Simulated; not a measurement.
# Al2HgS4, PBE: a self-consistent calculation at fixed positions

Program: an electronic-structure code (development build), plane waves with its own PAW datasets. The cell is strained, with displaced atoms. It was generated, and needn't be a real material.

## Input

Lengths are in Å, energies in eV and positions fractional. Keys for the starting density, mixing and convergence are left out.

```yaml
crystal:
  lattice:
    - [0.024469, 5.577132, 0.005505]
    - [5.517845, 0.024469, 0.012169]
    - [2.759782, 2.795655, -5.226737]
  atoms:
    - { symbol: Al, position: [0.510769, 0.523874, 0.980692] }
    - { symbol: Hg, position: [0.012455, 0.000564, 0.974805] }
    - { symbol: Al, position: [0.750643, 0.238408, 0.509688] }
    - { symbol: S, position: [0.377442, 0.392676, 0.729627] }
    - { symbol: S, position: [0.574122, 0.085114, 0.267131] }
    - { symbol: S, position: [0.886269, 0.864826, 0.722082] }
    - { symbol: S, position: [0.149767, 0.615361, 0.271308] }
kpoints:
  mp_grid: { grid: [4, 4, 4], shift: [0.5, 0.0, 0.5] }
magnetization:
  spin_polarized: false
scf:
  occupations: { method: fermi_dirac }
  lower_state_search: "off"
hamiltonian:
  pseudopotentials: { kind: paw }
  xc: pbe
basis:
  ecutwfc: 420
```

## Result

- Free energy: -18501.4646 eV per cell, -2643.0664 eV per atom (its zero depends on the PAW datasets)
- Energy extrapolated to zero smearing: -18501.4646 eV per cell
- Valence electrons: 50
- k-points at the start of the run: 32
- Spin: not polarised

Electrons near each atom are the smooth valence density's integral over a sphere (radii in Å: Al 1.40, Hg 1.40, S 1.32). The spheres may overlap, only waves up to 11 Å⁻¹ are summed, and the values aren't ionic charges.

| Atom | Electrons |
|---|---|
| Al 1 | 2.15 |
| Hg 2 | 18.71 |
| Al 3 | 2.05 |
| S 4 | 5.40 |
| S 5 | 5.24 |
| S 6 | 5.47 |
| S 7 | 5.32 |

Long-wave Fourier components of the smooth valence density, as its integral over the cell times exp(-iG·r), in electrons:

| h k l | d, Å | Re | Im |
|---|---|---|---|
| 0 0 1 | 5.236 | 14.1 | 2.82 |
| 1 0 0 | 4.926 | 13.7 | -1.53 |
| 1 0 1 | 4.918 | 13.3 | 1.44 |
| 0 1 0 | 4.890 | 15.0 | -0.07 |
| 0 1 1 | 4.873 | 14.8 | 2.54 |
| 1 1 1 | 3.940 | 14.4 | 1.22 |
| 1 -1 0 | 3.905 | 14.8 | -0.55 |
| 1 1 0 | 3.155 | 13.1 | 9.98 |
| 1 1 2 | 3.141 | 15.0 | -7.91 |
| 1 -1 1 | 3.133 | 14.2 | 12.2 |
| 1 -1 -1 | 3.128 | 12.9 | -14.2 |
| 1 0 -1 | 2.961 | 12.4 | -3.88 |
| 1 0 2 | 2.956 | 12.8 | 3.86 |
| 0 1 -1 | 2.956 | 11.7 | -1.24 |

This state isn't known to be the ground state.
